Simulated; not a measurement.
# As2Cs2H4O8, RPBE: a self-consistent calculation at fixed positions

Program: an electronic-structure code (development build), plane waves with its own PAW datasets. The cell matches entry 1530078 of the Crystallography Open Database, at 0.977 times its volume per atom.

## Input

Lengths are in Å, energies in eV and positions fractional. Keys for the starting density, mixing and convergence are left out.

```yaml
crystal:
  lattice:
    - [0.0, 5.508575, 3.904574]
    - [0.0, -5.508575, 3.904574]
    - [5.713479, 0.0, -3.904574]
  atoms:
    - { symbol: As, position: [0.0, 0.0, 0.0] }
    - { symbol: As, position: [0.75, 0.25, 0.5] }
    - { symbol: Cs, position: [0.4877, 0.4877, 0.0] }
    - { symbol: Cs, position: [0.2377, 0.7377, 0.5] }
    - { symbol: H, position: [0.0057, 0.6463, 0.9194] }
    - { symbol: H, position: [0.7269, 0.0863, 0.0806] }
    - { symbol: H, position: [0.8363, 0.9769, 0.5806] }
    - { symbol: H, position: [0.3963, 0.2557, 0.4194] }
    - { symbol: O, position: [0.2167, 0.2729, 0.2388] }
    - { symbol: O, position: [0.0341, 0.9779, 0.7612] }
    - { symbol: O, position: [0.7279, 0.2841, 0.2612] }
    - { symbol: O, position: [0.0229, 0.4667, 0.7388] }
    - { symbol: O, position: [0.0244, 0.7852, 0.0554] }
    - { symbol: O, position: [0.7298, 0.969, 0.9446] }
    - { symbol: O, position: [0.719, 0.9798, 0.4446] }
    - { symbol: O, position: [0.5352, 0.2744, 0.5554] }
kpoints:
  mp_grid: { grid: [3, 3, 3], shift: [0.0, 0.0, 0.5] }
magnetization:
  spin_polarized: false
scf:
  occupations: { method: fermi_dirac }
  lower_state_search: "off"
hamiltonian:
  pseudopotentials: { kind: paw }
  xc: rpbe
basis:
  ecutwfc: 420
```

## Result

- Free energy: -25703.6165 eV per cell, -1606.4760 eV per atom (its zero depends on the PAW datasets)
- Energy extrapolated to zero smearing: -25703.6165 eV per cell
- Valence electrons: 100
- k-points at the start of the run: 8
- Spin: not polarised

Electrons near each atom are the smooth valence density's integral over a sphere (radii in Å: As 1.40, Cs 1.40, H 0.66, O 0.95). The spheres may overlap, only waves up to 11 Å⁻¹ are summed, and the values aren't ionic charges.

| Atom | Electrons |
|---|---|
| As 1 | 16.92 |
| As 2 | 16.92 |
| Cs 3 | 6.73 |
| Cs 4 | 6.73 |
| H 5 | 0.95 |
| H 6 | 0.95 |
| H 7 | 0.95 |
| H 8 | 0.95 |
| O 9 | 5.76 |
| O 10 | 5.76 |
| O 11 | 5.76 |
| O 12 | 5.76 |
| O 13 | 5.98 |
| O 14 | 5.98 |
| O 15 | 5.98 |
| O 16 | 5.98 |

Long-wave Fourier components of the smooth valence density, as its integral over the cell times exp(-iG·r), in electrons:

| h k l | d, Å | Re | Im |
|---|---|---|---|
| 0 1 0 | 5.565 | 16.3 | -17.2 |
| 0 1 -1 | 5.565 | 17.2 | 16.3 |
| 1 0 0 | 5.565 | 17.2 | 16.3 |
| 1 0 -1 | 5.565 | 16.3 | -17.2 |
| 1 -1 1 | 3.966 | 33.4 | 0.00 |
| 1 -1 -1 | 3.966 | 33.4 | 0.00 |
| 0 1 1 | 3.269 | 2.32 | 17.2 |
| 0 1 -2 | 3.269 | 17.2 | -2.32 |
| 1 0 1 | 3.269 | 17.2 | -2.32 |
| 1 0 -2 | 3.269 | 2.32 | 17.2 |
| 1 1 0 | 3.224 | 27.3 | 19.2 |
| 1 1 -2 | 3.224 | 27.3 | 19.2 |
| 1 -2 0 | 3.191 | 17.2 | -1.33 |
| 1 -2 1 | 3.191 | 1.33 | 17.2 |

This state isn't known to be the ground state.
